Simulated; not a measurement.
# As2CaZn2, PBE with spin-orbit coupling: a self-consistent calculation at fixed positions

Program: an electronic-structure code (development build), plane waves with its own PAW datasets. The cell matches entry 7221219 of the Crystallography Open Database, at 0.999 times its volume per atom.

## Input

Lengths are in Å, energies in eV and positions fractional. Keys for the starting density, mixing and convergence are left out.

```yaml
crystal:
  lattice:
    - [4.16020377, 0.0, 0.0]
    - [-2.08010188, 3.60284441, 0.0]
    - [0.0, 0.0, 7.00697463]
  atoms:
    - { symbol: As, position: [0.3333, 0.6667, 0.2583] }
    - { symbol: As, position: [0.6667, 0.3333, 0.7417] }
    - { symbol: Ca, position: [0.0, 0.0, 0.0] }
    - { symbol: Zn, position: [0.3333, 0.6667, 0.6303] }
    - { symbol: Zn, position: [0.6667, 0.3333, 0.3697] }
kpoints:
  mp_grid: { grid: [5, 5, 3], shift: [0.0, 0.0, 0.5] }
magnetization:
  noncollinear: true
  spin_orbit: true
scf:
  occupations: { method: fermi_dirac }
hamiltonian:
  pseudopotentials: { kind: paw_fr }
  xc: pbe
basis:
  ecutwfc: 420
```

## Result

- Free energy: -18170.8768 eV per cell, -3634.1754 eV per atom (its zero depends on the PAW datasets)
- Energy extrapolated to zero smearing: -18170.8748 eV per cell
- Valence electrons: 64
- k-points at the start of the run: 24
- Spin: spinor wavefunctions, with every site's spin moment under 0.01 μB

Electrons near each atom are the smooth valence density's integral over a sphere (radii in Å: As 1.40, Ca 1.40, Zn 1.40). The spheres may overlap, only waves up to 11 Å⁻¹ are summed, and the values aren't ionic charges.

| Atom | Electrons |
|---|---|
| As 1 | 14.30 |
| As 2 | 14.30 |
| Ca 3 | 8.45 |
| Zn 4 | 11.31 |
| Zn 5 | 11.31 |

Long-wave Fourier components of the smooth valence density, as its integral over the cell times exp(-iG·r), in electrons:

| h k l | d, Å | Re | Im |
|---|---|---|---|
| 0 0 1 | 7.007 | -7.89 | 0.00 |
| 0 1 0 | 3.603 | -14.1 | 0.00 |
| 1 0 0 | 3.603 | -14.1 | 0.00 |
| 1 -1 0 | 3.603 | -14.1 | 0.00 |
| 0 0 2 | 3.503 | -17.0 | 0.00 |
| 0 1 1 | 3.204 | 19.6 | 0.00 |
| 0 1 -1 | 3.204 | 5.14 | 0.00 |
| 1 0 1 | 3.204 | 5.14 | 0.00 |
| 1 0 -1 | 3.204 | 19.6 | 0.00 |
| 1 -1 1 | 3.204 | 19.6 | 0.00 |
| 1 -1 -1 | 3.204 | 5.15 | 0.00 |
| 0 1 2 | 2.512 | 25.6 | 0.00 |
| 0 1 -2 | 2.512 | 2.56 | 0.00 |
| 1 0 2 | 2.512 | 2.56 | 0.00 |

This state isn't known to be the ground state.
